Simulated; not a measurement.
# La3Mg3Tl3, PBE: a self-consistent calculation at fixed positions

Program: an electronic-structure code (development build), plane waves with its own PAW datasets. The cell is strained, with displaced atoms. It was generated, and needn't be a real material.

## Input

Lengths are in Å, energies in eV and positions fractional. Keys for the starting density, mixing and convergence are left out.

```yaml
crystal:
  lattice:
    - [7.9277, -0.01102, -0.033335]
    - [-3.973394, 6.766042, -0.034135]
    - [-0.020387, -0.035877, 4.698954]
  atoms:
    - { symbol: La, position: [0.429359, 0.00844, 0.024378] }
    - { symbol: La, position: [0.596182, 0.564491, 0.956887] }
    - { symbol: La, position: [0.987198, 0.42768, 0.060492] }
    - { symbol: Mg, position: [0.749368, 0.006362, 0.543977] }
    - { symbol: Mg, position: [0.245653, 0.30001, 0.507174] }
    - { symbol: Mg, position: [0.980514, 0.78125, 0.534752] }
    - { symbol: Tl, position: [0.022538, 0.990632, 0.972647] }
    - { symbol: Tl, position: [0.662429, 0.316506, 0.521234] }
    - { symbol: Tl, position: [0.308208, 0.664675, 0.478162] }
kpoints:
  mp_grid: { grid: [3, 3, 4], shift: [0.0, 0.5, 0.0] }
magnetization:
  spin_polarized: false
scf:
  occupations: { method: fermi_dirac }
  lower_state_search: "off"
hamiltonian:
  pseudopotentials: { kind: paw }
  xc: pbe
basis:
  ecutwfc: 420
```

## Result

- Free energy: -58856.0015 eV per cell, -6539.5557 eV per atom (its zero depends on the PAW datasets)
- Energy extrapolated to zero smearing: -58855.9335 eV per cell
- Valence electrons: 102
- k-points at the start of the run: 19
- Spin: not polarised

Electrons near each atom are the smooth valence density's integral over a sphere (radii in Å: La 1.40, Mg 1.40, Tl 1.40). The spheres may overlap, only waves up to 11 Å⁻¹ are summed, and the values aren't ionic charges.

| Atom | Electrons |
|---|---|
| La 1 | 8.22 |
| La 2 | 8.22 |
| La 3 | 8.23 |
| Mg 4 | 8.91 |
| Mg 5 | 8.94 |
| Mg 6 | 9.00 |
| Tl 7 | 11.48 |
| Tl 8 | 11.55 |
| Tl 9 | 11.51 |

Long-wave Fourier components of the smooth valence density, as its integral over the cell times exp(-iG·r), in electrons:

| h k l | d, Å | Re | Im |
|---|---|---|---|
| 1 -1 0 | 6.847 | 1.37 | -1.91 |
| 1 0 0 | 6.830 | 4.08 | 0.53 |
| 0 1 0 | 6.760 | 1.80 | -0.90 |
| 0 0 1 | 4.698 | -14.5 | 4.36 |
| 2 -1 0 | 3.964 | 18.0 | -5.07 |
| 1 -2 0 | 3.923 | 7.06 | -1.00 |
| 1 1 0 | 3.913 | 12.4 | 9.93 |
| 1 0 -1 | 3.898 | 9.07 | -0.41 |
| 0 1 -1 | 3.886 | 6.61 | -2.90 |
| 1 -1 1 | 3.875 | 7.00 | 0.49 |
| 1 -1 -1 | 3.874 | 2.50 | -12.7 |
| 1 0 1 | 3.844 | -0.97 | 0.35 |
| 0 1 1 | 3.831 | 4.88 | 4.35 |
| 2 -2 0 | 3.424 | 5.59 | -4.89 |

This state isn't known to be the ground state.
